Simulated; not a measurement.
# Hg2In2, BLYP: a self-consistent calculation at fixed positions

Program: an electronic-structure code (development build), plane waves with its own PAW datasets. The cell is strained, with displaced atoms. It was generated, and needn't be a real material.

## Input

Lengths are in Å, energies in eV and positions fractional. Keys for the starting density, mixing and convergence are left out.

```yaml
crystal:
  lattice:
    - [5.36056, 3.220836, -0.013875]
    - [-1.770777, 3.19299, -0.028025]
    - [0.000579, -2.167744, 4.405194]
  atoms:
    - { symbol: Hg, position: [0.978522, 0.021129, 0.013038] }
    - { symbol: Hg, position: [0.505889, 0.479109, 0.995302] }
    - { symbol: In, position: [0.263694, 0.742976, 0.512074] }
    - { symbol: In, position: [0.752401, 0.248361, 0.486181] }
kpoints:
  mp_grid: { grid: [3, 5, 4], shift: [0.5, 0.0, 0.0] }
magnetization:
  spin_polarized: false
scf:
  occupations: { method: fermi_dirac }
  lower_state_search: "off"
hamiltonian:
  pseudopotentials: { kind: paw }
  xc: blyp
basis:
  ecutwfc: 420
```

## Result

- Free energy: -38909.0383 eV per cell, -9727.2596 eV per atom (its zero depends on the PAW datasets)
- Energy extrapolated to zero smearing: -38909.0124 eV per cell
- Valence electrons: 66
- k-points at the start of the run: 31
- Spin: not polarised

Electrons near each atom are the smooth valence density's integral over a sphere (radii in Å: Hg 1.40, In 1.40). The spheres may overlap, only waves up to 11 Å⁻¹ are summed, and the values aren't ionic charges.

| Atom | Electrons |
|---|---|
| Hg 1 | 18.63 |
| Hg 2 | 18.65 |
| In 3 | 11.42 |
| In 4 | 11.46 |

Long-wave Fourier components of the smooth valence density, as its integral over the cell times exp(-iG·r), in electrons:

| h k l | d, Å | Re | Im |
|---|---|---|---|
| 1 0 0 | 6.075 | -0.93 | 3.06 |
| 0 0 1 | 4.388 | 12.1 | -0.93 |
| 1 0 -1 | 4.035 | -1.17 | 4.32 |
| 0 1 -1 | 3.388 | 1.69 | -2.05 |
| 0 1 0 | 3.351 | -0.29 | -3.60 |
| 1 0 1 | 3.217 | 1.85 | 0.71 |
| 1 1 -1 | 3.120 | 10.2 | 2.37 |
| 2 0 0 | 3.038 | 9.65 | 3.98 |
| 1 -1 0 | 3.014 | 9.40 | 2.40 |
| 1 1 0 | 2.860 | 38.4 | 0.82 |
| 2 0 -1 | 2.828 | 37.2 | 1.35 |
| 1 -1 1 | 2.820 | 37.5 | -0.47 |
| 2 1 -1 | 2.408 | -0.57 | 1.93 |
| 2 -1 0 | 2.323 | 0.44 | 5.59 |

This state isn't known to be the ground state.
